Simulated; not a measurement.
# AuCrSe2, PBE with spin-orbit coupling: a self-consistent calculation at fixed positions

Program: an electronic-structure code (development build), plane waves with its own PAW datasets. The cell is a known structure type with other elements put in, then strained and with its atoms displaced. It was generated, and needn't be a real material.

## Input

Lengths are in Å, energies in eV and positions fractional. Keys for the starting density, mixing and convergence are left out.

```yaml
crystal:
  lattice:
    - [1.834145, 3.154907, -0.011744]
    - [-1.81217, 3.142219, 0.028239]
    - [-1.901641, 1.062739, 7.46306]
  atoms:
    - { symbol: Au, position: [0.905961, 0.29463, 0.502827] }
    - { symbol: Cr, position: [0.299919, 0.337951, 0.010701] }
    - { symbol: Se, position: [0.912936, 0.167941, 0.795851] }
    - { symbol: Se, position: [0.733373, 0.522447, 0.184174] }
kpoints:
  mp_grid: { grid: [6, 6, 3], shift: [0.0, 0.0, 0.0] }
magnetization:
  noncollinear: true
  spin_orbit: true
scf:
  occupations: { method: fermi_dirac }
hamiltonian:
  pseudopotentials: { kind: paw_fr }
  xc: pbe
basis:
  ecutwfc: 420
```

## Result

- Free energy: -27502.8205 eV per cell, -6875.7051 eV per atom (its zero depends on the PAW datasets)
- Energy extrapolated to zero smearing: -27502.7205 eV per cell
- Valence electrons: 65
- k-points at the start of the run: 56
- Spin: spinor wavefunctions, with every site's spin moment under 0.01 μB

Electrons near each atom are the smooth valence density's integral over a sphere (radii in Å: Au 1.40, Cr 1.40, Se 1.40). The spheres may overlap, only waves up to 11 Å⁻¹ are summed, and the values aren't ionic charges.

| Atom | Electrons |
|---|---|
| Au 1 | 18.01 |
| Cr 2 | 13.33 |
| Se 3 | 15.31 |
| Se 4 | 15.28 |

Long-wave Fourier components of the smooth valence density, as its integral over the cell times exp(-iG·r), in electrons:

| h k l | d, Å | Re | Im |
|---|---|---|---|
| 0 0 1 | 7.439 | 5.66 | 0.09 |
| 0 0 2 | 3.719 | 5.63 | -4.26 |
| 1 0 0 | 3.126 | 15.4 | 14.4 |
| 0 1 1 | 3.124 | 5.79 | 16.9 |
| 1 1 0 | 3.115 | 6.73 | -20.7 |
| 1 0 -1 | 3.058 | -14.3 | -20.0 |
| 1 1 1 | 3.034 | -11.4 | 22.4 |
| 0 1 0 | 3.010 | -13.6 | -27.1 |
| 0 1 2 | 2.766 | -0.44 | -0.32 |
| 1 1 -1 | 2.736 | -2.65 | 1.98 |
| 1 0 1 | 2.733 | -5.95 | 0.96 |
| 1 0 -2 | 2.602 | -3.98 | -18.5 |
| 1 1 2 | 2.579 | -13.3 | 12.8 |
| 0 1 -1 | 2.545 | -13.1 | -12.9 |

A later search on this cell and these settings reached a state 257 meV per atom lower, so the state above isn't the ground state.
